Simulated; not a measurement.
# F4Cl4Sn4, r2SCAN: a self-consistent calculation at fixed positions

Program: an electronic-structure code (development build), plane waves with its own PAW datasets. The cell is strained, with displaced atoms. It was generated, and needn't be a real material.

## Input

Lengths are in Å, energies in eV and positions fractional. Keys for the starting density, mixing and convergence are left out.

```yaml
crystal:
  lattice:
    - [6.050994, -0.020746, 0.006616]
    - [-0.014782, 4.242994, -0.011683]
    - [0.010947, -0.02713, 10.626865]
  atoms:
    - { symbol: F, position: [0.399243, 0.204995, 0.581441] }
    - { symbol: F, position: [0.052999, 0.749109, 0.0527] }
    - { symbol: F, position: [0.880476, 0.25551, 0.012784] }
    - { symbol: F, position: [0.608193, 0.7376, 0.47] }
    - { symbol: Cl, position: [0.398484, 0.238373, 0.860183] }
    - { symbol: Cl, position: [0.148895, 0.674089, 0.36956] }
    - { symbol: Cl, position: [0.846963, 0.226672, 0.645359] }
    - { symbol: Cl, position: [0.621609, 0.779013, 0.129465] }
    - { symbol: Sn, position: [0.212279, 0.235916, 0.076841] }
    - { symbol: Sn, position: [0.24316, 0.711946, 0.566547] }
    - { symbol: Sn, position: [0.679333, 0.189017, 0.405224] }
    - { symbol: Sn, position: [0.778375, 0.730346, 0.914334] }
kpoints:
  mp_grid: { grid: [3, 4, 2], shift: [0.5, 0.0, 0.0] }
magnetization:
  spin_polarized: false
scf:
  occupations: { method: fermi_dirac }
  lower_state_search: "off"
hamiltonian:
  pseudopotentials: { kind: paw }
  xc: r2scan
basis:
  ecutwfc: 500
```

## Result

- Free energy: -31735.3303 eV per cell, -2644.6109 eV per atom (its zero depends on the PAW datasets)
- Energy extrapolated to zero smearing: -31735.3303 eV per cell
- Valence electrons: 112
- k-points at the start of the run: 14
- Spin: not polarised

Electrons near each atom are the smooth valence density's integral over a sphere (radii in Å: F 0.96, Cl 1.28, Sn 1.40). The spheres may overlap, only waves up to 11 Å⁻¹ are summed, and the values aren't ionic charges.

| Atom | Electrons |
|---|---|
| F 1 | 6.71 |
| F 2 | 6.75 |
| F 3 | 6.75 |
| F 4 | 6.75 |
| Cl 5 | 6.20 |
| Cl 6 | 6.37 |
| Cl 7 | 6.18 |
| Cl 8 | 6.25 |
| Sn 9 | 12.04 |
| Sn 10 | 12.22 |
| Sn 11 | 11.94 |
| Sn 12 | 11.97 |

Long-wave Fourier components of the smooth valence density, as its integral over the cell times exp(-iG·r), in electrons:

| h k l | d, Å | Re | Im |
|---|---|---|---|
| 0 0 1 | 10.627 | 0.87 | -1.31 |
| 1 0 0 | 6.051 | -1.27 | 2.27 |
| 0 0 2 | 5.313 | 40.9 | -5.86 |
| 1 0 1 | 5.263 | 17.9 | 2.58 |
| 1 0 -1 | 5.253 | 17.3 | 5.92 |
| 0 1 0 | 4.243 | 1.68 | 0.09 |
| 1 0 2 | 3.997 | -20.4 | -6.83 |
| 1 0 -2 | 3.988 | 26.1 | 6.28 |
| 0 1 -1 | 3.948 | -1.28 | -1.29 |
| 0 1 1 | 3.933 | 0.26 | -3.75 |
| 0 0 3 | 3.542 | 3.82 | -5.47 |
| 1 -1 0 | 3.485 | -3.03 | -0.64 |
| 1 1 0 | 3.463 | -5.55 | 9.26 |
| 0 1 -2 | 3.324 | 4.58 | 5.81 |

This state isn't known to be the ground state.
